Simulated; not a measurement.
# Pt2Si2Yb, PBE: a self-consistent calculation at fixed positions

Program: an electronic-structure code (development build), plane waves with its own PAW datasets. The cell matches entry 1538211 of the Crystallography Open Database, at 0.963 times its volume per atom.

## Input

Lengths are in Å, energies in eV and positions fractional. Keys for the starting density, mixing and convergence are left out.

```yaml
crystal:
  lattice:
    - [-2.03521963, 2.03521963, 4.89245649]
    - [2.03521963, -2.03521963, 4.89245649]
    - [2.03521963, 2.03521963, -4.89245649]
  atoms:
    - { symbol: Pt, position: [0.75, 0.25, 0.5] }
    - { symbol: Pt, position: [0.25, 0.75, 0.5] }
    - { symbol: Si, position: [0.375, 0.375, 0.0] }
    - { symbol: Si, position: [0.625, 0.625, 0.0] }
    - { symbol: Yb, position: [0.0, 0.0, 0.0] }
kpoints:
  mp_grid: { grid: [5, 5, 6], shift: [0.0, 0.0, 0.5] }
magnetization:
  spin_polarized: false
scf:
  occupations: { method: gaussian, width: 0.0131 }
  lower_state_search: "off"
hamiltonian:
  pseudopotentials: { kind: paw }
  xc: pbe
basis:
  ecutwfc: 420
```

## Result

- Free energy: -40116.9698 eV per cell, -8023.3940 eV per atom (its zero depends on the PAW datasets)
- Energy extrapolated to zero smearing: -40116.9694 eV per cell
- Valence electrons: 68
- k-points at the start of the run: 45
- Spin: not polarised

Electrons near each atom are the smooth valence density's integral over a sphere (radii in Å: Pt 1.40, Si 1.40, Yb 1.40). The spheres may overlap, only waves up to 11 Å⁻¹ are summed, and the values aren't ionic charges.

| Atom | Electrons |
|---|---|
| Pt 1 | 17.42 |
| Pt 2 | 17.42 |
| Si 3 | 4.08 |
| Si 4 | 4.08 |
| Yb 5 | 22.09 |

Long-wave Fourier components of the smooth valence density, as its integral over the cell times exp(-iG·r), in electrons:

| h k l | d, Å | Re | Im |
|---|---|---|---|
| 1 1 -1 | 4.893 | -9.04 | 0.00 |
| 0 1 0 | 3.758 | 15.9 | 0.00 |
| 0 1 -1 | 3.758 | 15.9 | 0.00 |
| 1 0 0 | 3.758 | 15.9 | 0.00 |
| 1 0 -1 | 3.758 | 15.9 | 0.00 |
| 0 0 1 | 2.878 | -3.00 | 0.00 |
| 1 -1 0 | 2.878 | -3.01 | 0.00 |
| 1 2 -2 | 2.545 | 15.5 | 0.00 |
| 1 2 -1 | 2.545 | 15.6 | 0.00 |
| 2 1 -2 | 2.545 | 15.5 | 0.00 |
| 2 1 -1 | 2.545 | 15.6 | 0.00 |
| 0 2 -1 | 2.481 | 32.0 | 0.00 |
| 1 1 0 | 2.481 | 32.0 | 0.00 |
| 1 1 -2 | 2.481 | 32.0 | 0.00 |

This state isn't known to be the ground state.
